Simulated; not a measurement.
# Zn2Se4V2O2, a composed functional +U: a self-consistent calculation at fixed positions

Program: an electronic-structure code (development build), plane waves with its own PAW datasets. The cell is a known structure type with other elements put in, then strained and with its atoms displaced. It was generated, and needn't be a real material.

## Input

Lengths are in Å, energies in eV and positions fractional. Keys for the starting density, mixing and convergence are left out.

```yaml
crystal:
  lattice:
    - [0.016358, 3.70699, 0.044882]
    - [5.622397, -1.828843, -0.041732]
    - [0.054934, -0.097324, -8.009004]
  atoms:
    - { symbol: Zn, position: [0.214523, 0.486117, 0.810774] }
    - { symbol: Zn, position: [0.783725, 0.549018, 0.175986] }
    - { symbol: Se, position: [0.91831, 0.932681, 0.812628] }
    - { symbol: Se, position: [0.050249, 0.078707, 0.197338] }
    - { symbol: Se, position: [0.642292, 0.266413, 0.54744] }
    - { symbol: Se, position: [0.372342, 0.708162, 0.496716] }
    - { symbol: V, position: [0.559978, 0.006803, 0.993027], spin: 2.0 }
    - { symbol: V, position: [0.974202, 0.95234, 0.513867], spin: 2.0 }
    - { symbol: O, position: [0.612116, 0.336145, 0.959287] }
    - { symbol: O, position: [0.360239, 0.642731, 0.05202] }
kpoints:
  mp_grid: { grid: [5, 3, 3], shift: [0.0, 0.0, 0.0] }
magnetization:
  spin_polarized: true
scf:
  occupations: { method: gaussian, width: 0.0385 }
hamiltonian:
  pseudopotentials: { kind: paw }
  xc: { exchange: r2scan, correlation: pbesol }
  hubbard:
    sites: [{ species: V, l: d, u_eff: 6.42 }]
    projectors: all-electron-ortho-atomic
basis:
  ecutwfc: 500
```

## Result

- Free energy: -35571.3081 eV per cell, -3557.1308 eV per atom (its zero depends on the PAW datasets)
- Energy extrapolated to zero smearing: -35571.3074 eV per cell
- Valence electrons: 126
- k-points at the start of the run: 23
- Spin: collinear
- Total spin moment of the cell: about 2.8 μB

Electrons near each atom are the smooth valence density's integral over a sphere (radii in Å: Zn 1.40, Se 1.40, V 1.40, O 0.95). The spheres may overlap, only waves up to 11 Å⁻¹ are summed, and the values aren't ionic charges. The spin moments are the program's own, from other spheres that don't overlap.

| Atom | Electrons | Spin moment, μB |
|---|---|---|
| Zn 1 | 10.86 | 0.01 |
| Zn 2 | 10.95 | 0.00 |
| Se 3 | 15.52 | -0.18 |
| Se 4 | 15.21 | -0.25 |
| Se 5 | 15.05 | -0.28 |
| Se 6 | 15.32 | -0.16 |
| V 7 | 12.70 | 1.54 |
| V 8 | 12.35 | 1.98 |
| O 9 | 5.67 | -0.21 |
| O 10 | 5.65 | -0.17 |

Long-wave Fourier components of the smooth valence density, as its integral over the cell times exp(-iG·r), in electrons:

| h k l | d, Å | Re | Im |
|---|---|---|---|
| 0 0 1 | 8.007 | 1.65 | 5.31 |
| 0 1 0 | 5.630 | 15.1 | 3.31 |
| 0 1 1 | 4.628 | -1.26 | -2.35 |
| 0 1 -1 | 4.583 | 1.02 | -3.82 |
| 0 0 2 | 4.003 | 19.6 | -7.94 |
| 1 0 0 | 3.530 | 3.59 | 7.15 |
| 1 -1 0 | 3.511 | 7.38 | 6.83 |
| 0 1 2 | 3.279 | -1.91 | 5.48 |
| 1 0 -1 | 3.254 | -1.14 | 5.16 |
| 1 -1 -1 | 3.247 | 12.7 | 5.86 |
| 0 1 -2 | 3.247 | 10.4 | 0.78 |
| 1 0 1 | 3.206 | 2.62 | 0.31 |
| 1 -1 1 | 3.185 | -6.26 | -1.56 |
| 0 2 0 | 2.815 | 19.4 | -3.82 |

This state isn't known to be the ground state.
